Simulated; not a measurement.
# Au2YbB2, RPBE +U with spin-orbit coupling: a self-consistent calculation at fixed positions

Program: an electronic-structure code (development build), plane waves with its own PAW datasets. The cell is a known structure type with other elements put in, then strained and with its atoms displaced. It was generated, and needn't be a real material.

## Input

Lengths are in Å, energies in eV and positions fractional. Keys for the starting density, mixing and convergence are left out.

```yaml
crystal:
  lattice:
    - [-0.012758, 3.906807, -0.000903]
    - [3.921199, -0.012758, 0.04307]
    - [1.902616, 1.948107, -4.700552]
  atoms:
    - { symbol: Au, position: [0.738739, 0.275352, 0.507509] }
    - { symbol: Au, position: [0.23219, 0.756163, 0.505572] }
    - { symbol: Yb, position: [0.040878, 0.973248, 0.954306], spin: 1, spin_axis: [0.35024, 0.35861, -0.86529] }
    - { symbol: B, position: [0.402564, 0.358358, 0.236137] }
    - { symbol: B, position: [0.619764, 0.592228, 0.753848] }
kpoints:
  mp_grid: { grid: [5, 5, 4], shift: [0.0, 0.0, 0.0] }
magnetization:
  noncollinear: true
  spin_orbit: true
scf:
  occupations: { method: fermi_dirac, width: 0.1397 }
hamiltonian:
  pseudopotentials: { kind: paw_fr }
  xc: rpbe
  hubbard:
    projectors: all-electron-ortho-atomic
    sites: [{ species: Yb, l: f, u_eff: 3.19 }]
basis:
  ecutwfc: 420
```

## Result

- Free energy: -40536.9954 eV per cell, -8107.3991 eV per atom (its zero depends on the PAW datasets)
- Energy extrapolated to zero smearing: -40536.8873 eV per cell
- Valence electrons: 68
- k-points at the start of the run: 100
- Spin: spinor wavefunctions, with every site's spin moment under 0.01 μB

Electrons near each atom are the smooth valence density's integral over a sphere (radii in Å: Au 1.40, Yb 1.40, B 1.15). The spheres may overlap, only waves up to 11 Å⁻¹ are summed, and the values aren't ionic charges.

| Atom | Electrons |
|---|---|
| Au 1 | 18.30 |
| Au 2 | 18.26 |
| Yb 3 | 22.18 |
| B 4 | 2.60 |
| B 5 | 2.81 |

Eigenvalues of the Hubbard occupation matrices (spin and orbital together):

- Yb 3 4f: 0.96 0.96 0.96 0.96 0.97 0.97 0.98 0.98 0.99 0.99 1.00 1.00 1.00 1.00

Long-wave Fourier components of the smooth valence density, as its integral over the cell times exp(-iG·r), in electrons:

| h k l | d, Å | Re | Im |
|---|---|---|---|
| 0 0 1 | 4.721 | -11.2 | 7.01 |
| 0 1 0 | 3.649 | 13.8 | 2.84 |
| 1 0 1 | 3.610 | 15.1 | 0.60 |
| 1 0 0 | 3.610 | 15.4 | -4.40 |
| 0 1 1 | 3.593 | 15.6 | 7.29 |
| 1 -1 0 | 2.776 | -4.75 | -11.1 |
| 1 1 1 | 2.758 | -3.90 | 4.42 |
| 0 1 -1 | 2.481 | 16.5 | -1.64 |
| 1 0 2 | 2.451 | 15.4 | 4.46 |
| 1 0 -1 | 2.450 | 13.0 | -7.55 |
| 0 1 2 | 2.428 | 10.2 | 10.1 |
| 1 -1 1 | 2.410 | 32.3 | 0.87 |
| 1 1 0 | 2.397 | 32.6 | -1.40 |
| 1 -1 -1 | 2.377 | 28.4 | -4.97 |

This state isn't known to be the ground state.
